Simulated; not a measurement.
# La2Co2AlC, LDA: a self-consistent calculation at fixed positions

Program: an electronic-structure code (development build), plane waves with its own PAW datasets. The cell is strained, with displaced atoms. It was generated, and needn't be a real material.

## Input

Lengths are in Å, energies in eV and positions fractional. Keys for the starting density, mixing and convergence are left out.

```yaml
crystal:
  lattice:
    - [-2.071593, 3.082506, 4.351288]
    - [4.082477, -0.061557, 0.013472]
    - [1.981612, 3.169067, -4.450937]
  atoms:
    - { symbol: La, position: [0.197511, 0.712787, 0.802951] }
    - { symbol: La, position: [0.787657, 0.319998, 0.162856] }
    - { symbol: Co, position: [0.288331, 0.982632, 0.296574] }
    - { symbol: Co, position: [0.701262, 0.992235, 0.703376] }
    - { symbol: Al, position: [0.485576, 0.509029, 0.509345] }
    - { symbol: C, position: [0.999551, 0.018958, 0.007462] }
kpoints:
  mp_grid: { grid: [4, 5, 4], shift: [0.0, 0.0, 0.5] }
magnetization:
  spin_polarized: false
scf:
  occupations: { method: fermi_dirac }
  lower_state_search: "off"
hamiltonian:
  pseudopotentials: { kind: paw }
  xc: lda
basis:
  ecutwfc: 420
```

## Result

- Free energy: -23035.5244 eV per cell, -3839.2541 eV per atom (its zero depends on the PAW datasets)
- Energy extrapolated to zero smearing: -23035.4502 eV per cell
- Valence electrons: 63
- k-points at the start of the run: 40
- Spin: not polarised

Electrons near each atom are the smooth valence density's integral over a sphere (radii in Å: La 1.40, Co 1.39, Al 1.40, C 1.06). The spheres may overlap, only waves up to 11 Å⁻¹ are summed, and the values aren't ionic charges.

| Atom | Electrons |
|---|---|
| La 1 | 8.27 |
| La 2 | 8.31 |
| Co 3 | 17.18 |
| Co 4 | 17.10 |
| Al 5 | 2.39 |
| C 6 | 3.84 |

Long-wave Fourier components of the smooth valence density, as its integral over the cell times exp(-iG·r), in electrons:

| h k l | d, Å | Re | Im |
|---|---|---|---|
| 0 0 1 | 5.176 | -0.86 | 0.65 |
| 1 0 0 | 5.020 | -2.47 | -0.23 |
| 1 0 -1 | 4.406 | 24.3 | 1.97 |
| 0 1 0 | 3.712 | 25.9 | 2.31 |
| 1 -1 -1 | 3.695 | 25.4 | -1.25 |
| 1 -1 0 | 3.463 | -14.5 | -0.65 |
| 0 1 1 | 3.372 | -13.2 | -1.15 |
| 1 0 1 | 3.123 | -10.2 | 0.49 |
| 0 1 -1 | 2.754 | -0.33 | -1.79 |
| 1 -1 -2 | 2.694 | 0.16 | 0.56 |
| 2 -1 -1 | 2.693 | 0.78 | 1.01 |
| 1 0 -2 | 2.692 | -11.4 | 0.90 |
| 1 1 0 | 2.661 | 1.85 | -1.16 |
| 2 0 -1 | 2.625 | -9.42 | -0.27 |

This state isn't known to be the ground state.
